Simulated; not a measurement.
# Ge2N2Cl, LDA with spin-orbit coupling: a self-consistent calculation at fixed positions

Program: an electronic-structure code (development build), plane waves with its own PAW datasets. The cell is a known structure type with other elements put in, at an estimated volume. It was generated, and needn't be a real material.

## Input

Lengths are in Å, energies in eV and positions fractional. Keys for the starting density, mixing and convergence are left out.

```yaml
crystal:
  lattice:
    - [0.0, 3.548639, 0.0]
    - [3.548639, 0.0, 0.0]
    - [1.77432, 1.77432, -5.899272]
  atoms:
    - { symbol: Ge, position: [0.15, 0.15, 0.7] }
    - { symbol: Ge, position: [0.85, 0.85, 0.3] }
    - { symbol: "N", position: [0.75, 0.25, 0.5] }
    - { symbol: "N", position: [0.25, 0.75, 0.5] }
    - { symbol: Cl, position: [0.5, 0.5, 0.0] }
kpoints:
  mp_grid: { grid: [5, 5, 3], shift: [0.0, 0.0, 0.0] }
magnetization:
  noncollinear: true
  spin_orbit: true
scf:
  occupations: { method: methfessel_paxton, width: 0.0231 }
hamiltonian:
  pseudopotentials: { kind: paw_fr }
  xc: lda
basis:
  ecutwfc: 420
```

## Result

- Free energy: -10220.7366 eV per cell, -2044.1473 eV per atom (its zero depends on the PAW datasets)
- Energy extrapolated to zero smearing: -10220.7362 eV per cell
- Valence electrons: 45
- k-points at the start of the run: 24
- Spin: spinor wavefunctions, with every site's spin moment under 0.01 μB

Electrons near each atom are the smooth valence density's integral over a sphere (radii in Å: Ge 1.40, N 1.02, Cl 1.28). The spheres may overlap, only waves up to 11 Å⁻¹ are summed, and the values aren't ionic charges.

| Atom | Electrons |
|---|---|
| Ge 1 | 12.88 |
| Ge 2 | 12.88 |
| N 3 | 4.66 |
| N 4 | 4.66 |
| Cl 5 | 6.14 |

Long-wave Fourier components of the smooth valence density, as its integral over the cell times exp(-iG·r), in electrons:

| h k l | d, Å | Re | Im |
|---|---|---|---|
| 0 0 1 | 5.899 | -10.7 | 0.00 |
| 0 1 0 | 3.398 | 7.93 | 0.00 |
| 0 1 1 | 3.398 | 7.93 | 0.00 |
| 1 0 0 | 3.398 | 7.93 | 0.00 |
| 1 0 1 | 3.398 | 7.93 | 0.00 |
| 0 0 2 | 2.950 | -5.38 | 0.00 |
| 0 1 2 | 2.635 | -19.7 | 0.00 |
| 0 1 -1 | 2.635 | -19.7 | 0.00 |
| 1 0 2 | 2.635 | -19.7 | 0.00 |
| 1 0 -1 | 2.635 | -19.7 | 0.00 |
| 1 1 1 | 2.509 | 14.1 | 0.00 |
| 1 -1 0 | 2.509 | 14.1 | 0.00 |
| 1 1 0 | 2.309 | 2.17 | 0.00 |
| 1 1 2 | 2.309 | 2.17 | 0.00 |

A later search on this cell and these settings reached a lower state, so the state above isn't the ground state.
